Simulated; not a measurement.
# AuInLu, RPBE: a self-consistent calculation at fixed positions

Program: an electronic-structure code (development build), plane waves with its own PAW datasets. The cell is a crystal's, with a point defect. It was generated, and needn't be a real material.

## Input

Lengths are in Å, energies in eV and positions fractional. Keys for the starting density, mixing and convergence are left out.

```yaml
crystal:
  lattice:
    - [0.047224, 3.412365, 3.456262]
    - [3.569257, -0.023747, 3.527233]
    - [3.528715, 3.442794, 0.016796]
  atoms:
    - { symbol: Au, position: [0.757203, 0.752904, 0.751169] }
    - { symbol: In, position: [0.987669, 0.011694, 0.00799] }
    - { symbol: Lu, position: [0.525185, 0.505279, 0.464127] }
kpoints:
  mp_grid: { grid: [5, 5, 5], shift: [0.0, 0.0, 0.5] }
magnetization:
  spin_polarized: false
scf:
  occupations: { method: gaussian, width: 0.018 }
  lower_state_search: "off"
hamiltonian:
  pseudopotentials: { kind: paw }
  xc: rpbe
basis:
  ecutwfc: 420
```

## Result

- Free energy: -33516.1073 eV per cell, -11172.0358 eV per atom (its zero depends on the PAW datasets)
- Energy extrapolated to zero smearing: -33516.1071 eV per cell
- Valence electrons: 57
- k-points at the start of the run: 63
- Spin: not polarised

Electrons near each atom are the smooth valence density's integral over a sphere (radii in Å: Au 1.40, In 1.40, Lu 1.40). The spheres may overlap, only waves up to 11 Å⁻¹ are summed, and the values aren't ionic charges.

| Atom | Electrons |
|---|---|
| Au 1 | 17.87 |
| In 2 | 11.40 |
| Lu 3 | 22.68 |

Long-wave Fourier components of the smooth valence density, as its integral over the cell times exp(-iG·r), in electrons:

| h k l | d, Å | Re | Im |
|---|---|---|---|
| 0 1 0 | 4.072 | -10.1 | 14.4 |
| 1 1 1 | 4.035 | -11.4 | -15.5 |
| 0 0 1 | 4.011 | -9.70 | 9.49 |
| 1 0 0 | 3.964 | -9.43 | 18.1 |
| 0 1 1 | 3.525 | 13.5 | 2.85 |
| 1 1 0 | 3.482 | 13.5 | -2.65 |
| 1 0 1 | 3.439 | 13.7 | 2.17 |
| 1 2 1 | 2.509 | 31.1 | -1.60 |
| 0 1 -1 | 2.466 | 30.2 | -4.08 |
| 1 1 2 | 2.464 | 30.1 | 2.52 |
| 1 -1 0 | 2.459 | 30.5 | -1.22 |
| 1 0 -1 | 2.447 | 29.3 | -5.18 |
| 2 1 1 | 2.428 | 30.1 | -2.74 |
| 0 2 1 | 2.135 | -8.54 | -10.8 |

This state isn't known to be the ground state.
